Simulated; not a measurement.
# Sc2Fe4, PBE: a self-consistent calculation at fixed positions

Program: an electronic-structure code (development build), plane waves with its own PAW datasets. The cell is strained, with displaced atoms. It was generated, and needn't be a real material.

## Input

Lengths are in Å, energies in eV and positions fractional. Keys for the starting density, mixing and convergence are left out.

```yaml
crystal:
  lattice:
    - [-0.021738, 3.485571, 3.523614]
    - [3.354102, -0.004928, 3.506804]
    - [3.405252, 3.519911, -0.056077]
  atoms:
    - { symbol: Sc, position: [0.990657, 0.01993, 0.993993] }
    - { symbol: Sc, position: [0.253226, 0.254279, 0.228882] }
    - { symbol: Fe, position: [0.626672, 0.643201, 0.601945] }
    - { symbol: Fe, position: [0.122843, 0.619405, 0.63517] }
    - { symbol: Fe, position: [0.610451, 0.626812, 0.136455] }
    - { symbol: Fe, position: [0.617593, 0.131599, 0.648782] }
kpoints:
  mp_grid: { grid: [5, 5, 5], shift: [0.0, 0.0, 0.5] }
magnetization:
  spin_polarized: false
scf:
  occupations: { method: fermi_dirac }
  lower_state_search: "off"
hamiltonian:
  pseudopotentials: { kind: paw }
  xc: pbe
basis:
  ecutwfc: 420
```

## Result

- Free energy: -22194.3651 eV per cell, -3699.0609 eV per atom (its zero depends on the PAW datasets)
- Energy extrapolated to zero smearing: -22194.1769 eV per cell
- Valence electrons: 86
- k-points at the start of the run: 63
- Spin: not polarised

Electrons near each atom are the smooth valence density's integral over a sphere (radii in Å: Sc 1.40, Fe 1.40). The spheres may overlap, only waves up to 11 Å⁻¹ are summed, and the values aren't ionic charges.

| Atom | Electrons |
|---|---|
| Sc 1 | 9.70 |
| Sc 2 | 9.72 |
| Fe 3 | 16.00 |
| Fe 4 | 15.99 |
| Fe 5 | 16.00 |
| Fe 6 | 16.02 |

Long-wave Fourier components of the smooth valence density, as the integral over the cell of the density times exp(-iG·r), in electrons:

| h k l | d, Å | Re | Im |
|---|---|---|---|
| 0 0 1 | 4.070 | -9.55 | 10.9 |
| 1 0 0 | 4.018 | -11.9 | 10.1 |
| 0 1 0 | 3.990 | -10.5 | 10.1 |
| 1 1 1 | 3.984 | -12.9 | -9.29 |
| 1 1 0 | 3.542 | -1.25 | -0.02 |
| 1 0 1 | 3.505 | 0.78 | 0.06 |
| 0 1 1 | 3.390 | 3.39 | -1.60 |
| 0 1 -1 | 2.505 | 10.2 | -5.03 |
| 2 1 1 | 2.478 | 10.4 | 0.43 |
| 1 0 -1 | 2.475 | 10.2 | -2.71 |
| 1 1 2 | 2.447 | 9.89 | -3.50 |
| 1 -1 0 | 2.427 | 10.1 | 2.36 |
| 1 2 1 | 2.424 | 10.4 | 2.44 |
| 1 1 -1 | 2.146 | 20.6 | -13.2 |

This state isn't known to be the ground state. Spin polarisation was switched off, and a magnetic state may lie much lower.
